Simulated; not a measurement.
# Co2O6BaPr, PBE: a self-consistent calculation at fixed positions

Program: an electronic-structure code (development build), plane waves with its own PAW datasets. The cell is strained, with displaced atoms. It was generated, and needn't be a real material.

## Input

Lengths are in Å, energies in eV and positions fractional. Keys for the starting density, mixing and convergence are left out.

```yaml
crystal:
  lattice:
    - [3.956895, 0.004979, -0.022774]
    - [0.004979, 4.01167, 0.004561]
    - [-0.044471, 0.008907, 7.794533]
  atoms:
    - { symbol: Co, position: [0.484906, 0.497348, 0.245455] }
    - { symbol: Co, position: [0.490002, 0.508668, 0.740223] }
    - { symbol: O, position: [0.494828, 0.004079, 0.215298] }
    - { symbol: O, position: [0.005858, 0.499514, 0.215981] }
    - { symbol: O, position: [0.510618, 0.014523, 0.782691] }
    - { symbol: O, position: [0.998521, 0.499719, 0.778792] }
    - { symbol: Ba, position: [0.005783, 0.998756, 0.997961] }
    - { symbol: Pr, position: [0.997526, 0.993599, 0.497221] }
    - { symbol: O, position: [0.504288, 0.512921, 3.2e-05] }
    - { symbol: O, position: [0.516834, 0.510609, 0.494236] }
kpoints:
  mp_grid: { grid: [5, 5, 3], shift: [0.0, 0.0, 0.0] }
magnetization:
  spin_polarized: false
scf:
  occupations: { method: fermi_dirac }
  lower_state_search: "off"
hamiltonian:
  pseudopotentials: { kind: paw }
  xc: pbe
basis:
  ecutwfc: 420
```

## Result

- Free energy: -26541.3955 eV per cell, -2654.1395 eV per atom (its zero depends on the PAW datasets)
- Energy extrapolated to zero smearing: -26541.0074 eV per cell
- Valence electrons: 93
- k-points at the start of the run: 38
- Spin: not polarised

Electrons near each atom are the smooth valence density's integral over a sphere (radii in Å: Co 1.39, O 0.95, Ba 1.40, Pr 1.40). The spheres may overlap, only waves up to 11 Å⁻¹ are summed, and the values aren't ionic charges.

| Atom | Electrons |
|---|---|
| Co 1 | 17.26 |
| Co 2 | 17.09 |
| O 3 | 5.58 |
| O 4 | 5.59 |
| O 5 | 5.57 |
| O 6 | 5.58 |
| Ba 7 | 7.52 |
| Pr 8 | 10.16 |
| O 9 | 5.57 |
| O 10 | 5.63 |

Long-wave Fourier components of the smooth valence density, as its integral over the cell times exp(-iG·r), in electrons:

| h k l | d, Å | Re | Im |
|---|---|---|---|
| 0 0 1 | 7.794 | 1.56 | -0.26 |
| 0 1 0 | 4.012 | -25.1 | 1.02 |
| 1 0 0 | 3.957 | -25.0 | -1.55 |
| 0 0 2 | 3.897 | -23.4 | -2.16 |
| 0 1 1 | 3.570 | -2.23 | -0.24 |
| 0 1 -1 | 3.564 | -0.97 | -0.46 |
| 1 0 -1 | 3.545 | -0.80 | -0.78 |
| 1 0 1 | 3.512 | -2.99 | -0.51 |
| 1 1 0 | 2.821 | 23.5 | 1.20 |
| 1 -1 0 | 2.813 | 23.4 | 1.95 |
| 0 1 2 | 2.799 | 23.6 | 3.16 |
| 1 0 -2 | 2.792 | 23.6 | 0.46 |
| 0 1 -2 | 2.792 | 23.3 | -1.37 |
| 1 0 2 | 2.761 | 22.5 | 4.33 |

This state isn't known to be the ground state.
